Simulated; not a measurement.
# Sc2Au2Si2, PBE: a self-consistent calculation at fixed positions

Program: an electronic-structure code (development build), plane waves with its own PAW datasets. The cell is strained, with displaced atoms. It was generated, and needn't be a real material.

## Input

Lengths are in Å, energies in eV and positions fractional. Keys for the starting density, mixing and convergence are left out.

```yaml
crystal:
  lattice:
    - [4.228753, -0.067721, 0.057249]
    - [-2.173025, 3.71634, 0.043621]
    - [0.092466, 0.134739, 6.62031]
  atoms:
    - { symbol: Sc, position: [0.056523, 0.038002, 0.466384] }
    - { symbol: Au, position: [0.585898, 0.327947, 0.216572] }
    - { symbol: Au, position: [0.688003, 0.324531, 0.754791] }
    - { symbol: Sc, position: [0.951289, 0.043195, 0.998026] }
    - { symbol: Si, position: [0.375387, 0.692022, 0.291588] }
    - { symbol: Si, position: [0.310304, 0.656381, 0.693393] }
kpoints:
  mp_grid: { grid: [5, 5, 3], shift: [0.0, 0.5, 0.5] }
magnetization:
  spin_polarized: false
scf:
  occupations: { method: fermi_dirac }
  lower_state_search: "off"
hamiltonian:
  pseudopotentials: { kind: paw }
  xc: pbe
basis:
  ecutwfc: 420
```

## Result

- Free energy: -31844.5906 eV per cell, -5307.4318 eV per atom (its zero depends on the PAW datasets)
- Energy extrapolated to zero smearing: -31844.5568 eV per cell
- Valence electrons: 68
- k-points at the start of the run: 38
- Spin: not polarised

Electrons near each atom are the smooth valence density's integral over a sphere (radii in Å: Sc 1.40, Au 1.40, Si 1.40). The spheres may overlap, only waves up to 11 Å⁻¹ are summed, and the values aren't ionic charges.

| Atom | Electrons |
|---|---|
| Sc 1 | 9.83 |
| Au 2 | 18.29 |
| Au 3 | 18.17 |
| Sc 4 | 9.64 |
| Si 5 | 3.88 |
| Si 6 | 3.68 |

Long-wave Fourier components of the smooth valence density, as the integral over the cell of the density times exp(-iG·r), in electrons:

| h k l | d, Å | Re | Im |
|---|---|---|---|
| 0 0 1 | 6.614 | 2.38 | -1.60 |
| 1 -1 0 | 3.717 | 2.23 | -17.8 |
| 0 1 0 | 3.679 | 0.14 | -24.9 |
| 1 0 0 | 3.614 | -4.68 | 16.3 |
| 0 0 2 | 3.307 | -13.3 | -1.59 |
| 0 1 1 | 3.272 | -0.70 | -5.07 |
| 1 -1 1 | 3.247 | -3.73 | -8.27 |
| 1 -1 -1 | 3.235 | 1.90 | 9.98 |
| 1 0 1 | 3.232 | -7.30 | 11.6 |
| 0 1 -1 | 3.161 | -1.13 | -2.09 |
| 1 0 -1 | 3.114 | 3.74 | 1.69 |
| 0 1 2 | 2.511 | 16.4 | 17.0 |
| 1 0 2 | 2.495 | 23.3 | -7.56 |
| 1 -1 2 | 2.477 | 12.9 | 19.6 |

This state isn't known to be the ground state.
